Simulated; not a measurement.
# Rb2Cl6V2, PBE: a self-consistent calculation at fixed positions

Program: an electronic-structure code (development build), plane waves with its own PAW datasets. The cell is disordered. It was generated, and needn't be a real material.

## Input

Lengths are in Å, energies in eV and positions fractional. Keys for the starting density, mixing and convergence are left out.

```yaml
crystal:
  lattice:
    - [6.535664, -0.932246, -0.118409]
    - [0.151542, 6.953201, -0.284928]
    - [-0.703925, -0.097273, 5.740458]
  atoms:
    - { symbol: Rb, position: [0.513079, 0.625766, 0.813668] }
    - { symbol: Rb, position: [0.865028, 0.097566, 0.113932] }
    - { symbol: Cl, position: [0.849761, 0.389472, 0.617765] }
    - { symbol: Cl, position: [0.128883, 0.508367, 0.081057] }
    - { symbol: Cl, position: [0.088983, 0.634839, 0.473153] }
    - { symbol: Cl, position: [0.88036, 0.872636, 0.612115] }
    - { symbol: Cl, position: [0.271893, 0.888736, 0.126423] }
    - { symbol: Cl, position: [0.543898, 0.964839, 0.462056] }
    - { symbol: V, position: [0.457732, 0.331847, 0.284695] }
    - { symbol: V, position: [0.187746, 0.184754, 0.659758] }
kpoints:
  mp_grid: { grid: [3, 3, 3], shift: [0.0, 0.5, 0.0] }
magnetization:
  spin_polarized: false
scf:
  occupations: { method: fermi_dirac }
  lower_state_search: "off"
hamiltonian:
  pseudopotentials: { kind: paw }
  xc: pbe
basis:
  ecutwfc: 420
```

## Result

- Free energy: -18833.7974 eV per cell, -1883.3797 eV per atom (its zero depends on the PAW datasets)
- Energy extrapolated to zero smearing: -18833.4904 eV per cell
- Valence electrons: 86
- k-points at the start of the run: 14
- Spin: not polarised

Electrons near each atom are the smooth valence density's integral over a sphere (radii in Å: Rb 1.40, Cl 1.28, V 1.40). The spheres may overlap, only waves up to 11 Å⁻¹ are summed, and the values aren't ionic charges.

| Atom | Electrons |
|---|---|
| Rb 1 | 7.49 |
| Rb 2 | 7.48 |
| Cl 3 | 6.20 |
| Cl 4 | 6.17 |
| Cl 5 | 6.22 |
| Cl 6 | 6.19 |
| Cl 7 | 6.18 |
| Cl 8 | 6.19 |
| V 9 | 11.51 |
| V 10 | 11.47 |

Long-wave Fourier components of the smooth valence density, as its integral over the cell times exp(-iG·r), in electrons:

| h k l | d, Å | Re | Im |
|---|---|---|---|
| 0 1 0 | 6.891 | -0.16 | -9.10 |
| 1 0 0 | 6.487 | 1.55 | -10.7 |
| 0 0 1 | 5.713 | -11.4 | -1.21 |
| 1 -1 0 | 5.059 | 5.69 | 2.40 |
| 1 0 -1 | 4.632 | 1.81 | -10.6 |
| 0 1 -1 | 4.576 | 1.84 | 3.65 |
| 1 1 0 | 4.447 | -0.97 | 4.38 |
| 0 1 1 | 4.240 | -5.61 | 3.25 |
| 1 0 1 | 4.010 | -3.74 | 6.31 |
| 1 -1 -1 | 3.897 | 3.90 | -2.88 |
| 1 1 -1 | 3.794 | -6.82 | 3.17 |
| 1 -1 1 | 3.687 | -7.39 | 17.6 |
| 0 2 0 | 3.445 | -0.73 | 1.41 |
| 1 1 1 | 3.281 | 28.2 | -9.26 |

This state isn't known to be the ground state.
